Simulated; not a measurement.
# Pd, PBE: a self-consistent calculation at fixed positions

Program: an electronic-structure code (development build), plane waves with its own PAW datasets. The system is an isolated atom, molecule or cluster in a periodic box.

## Input

Lengths are in Å, energies in eV and positions fractional. Keys for the starting density, mixing and convergence are left out.

```yaml
crystal:
  lattice:
    - [9.124257, 0.0, 0.0]
    - [0.0, 8.25367, 0.0]
    - [0.0, 0.0, 9.125023]
  atoms:
    - { symbol: Pd, position: [0.622141, 0.09942, 0.234925] }
kpoints:
  mp_grid: { grid: [1, 1, 1], shift: [0.0, 0.0, 0.0] }
magnetization:
  spin_polarized: false
scf:
  occupations: { method: fermi_dirac }
  lower_state_search: "off"
hamiltonian:
  pseudopotentials: { kind: paw }
  xc: pbe
basis:
  ecutwfc: 420
```

## Result

- Free energy: -6969.1600 eV per cell, -6969.1600 eV per atom (its zero depends on the PAW datasets)
- Energy extrapolated to zero smearing: -6969.1211 eV per cell
- Valence electrons: 18
- k-points at the start of the run: 1
- Spin: not polarised

Electrons near each atom are the smooth valence density's integral over a sphere (radii in Å: Pd 1.40). The spheres may overlap, only waves up to 11 Å⁻¹ are summed, and the values aren't ionic charges.

| Atom | Electrons |
|---|---|
| Pd 1 | 16.98 |

Long-wave Fourier components of the smooth valence density, as its integral over the cell times exp(-iG·r), in electrons:

| h k l | d, Å | Re | Im |
|---|---|---|---|
| 0 0 1 | 9.125 | 1.62 | -17.0 |
| 1 0 0 | 9.124 | -12.3 | 11.9 |
| 0 1 0 | 8.254 | 13.7 | -9.89 |
| 1 0 1 | 6.452 | 10.1 | 12.7 |
| 1 0 -1 | 6.452 | -12.4 | -10.6 |
| 0 1 1 | 6.121 | -8.14 | -13.9 |
| 0 1 -1 | 6.121 | 10.6 | 12.1 |
| 1 1 0 | 6.121 | -2.86 | 15.9 |
| 1 -1 0 | 6.121 | -15.9 | 2.29 |
| 1 1 1 | 5.083 | 14.8 | 4.15 |
| 1 1 -1 | 5.083 | -15.3 | -1.29 |
| 1 -1 1 | 5.083 | 0.74 | 15.3 |
| 1 -1 -1 | 5.083 | -3.61 | -14.9 |
| 0 0 2 | 4.562 | -14.6 | -2.79 |

This state isn't known to be the ground state.
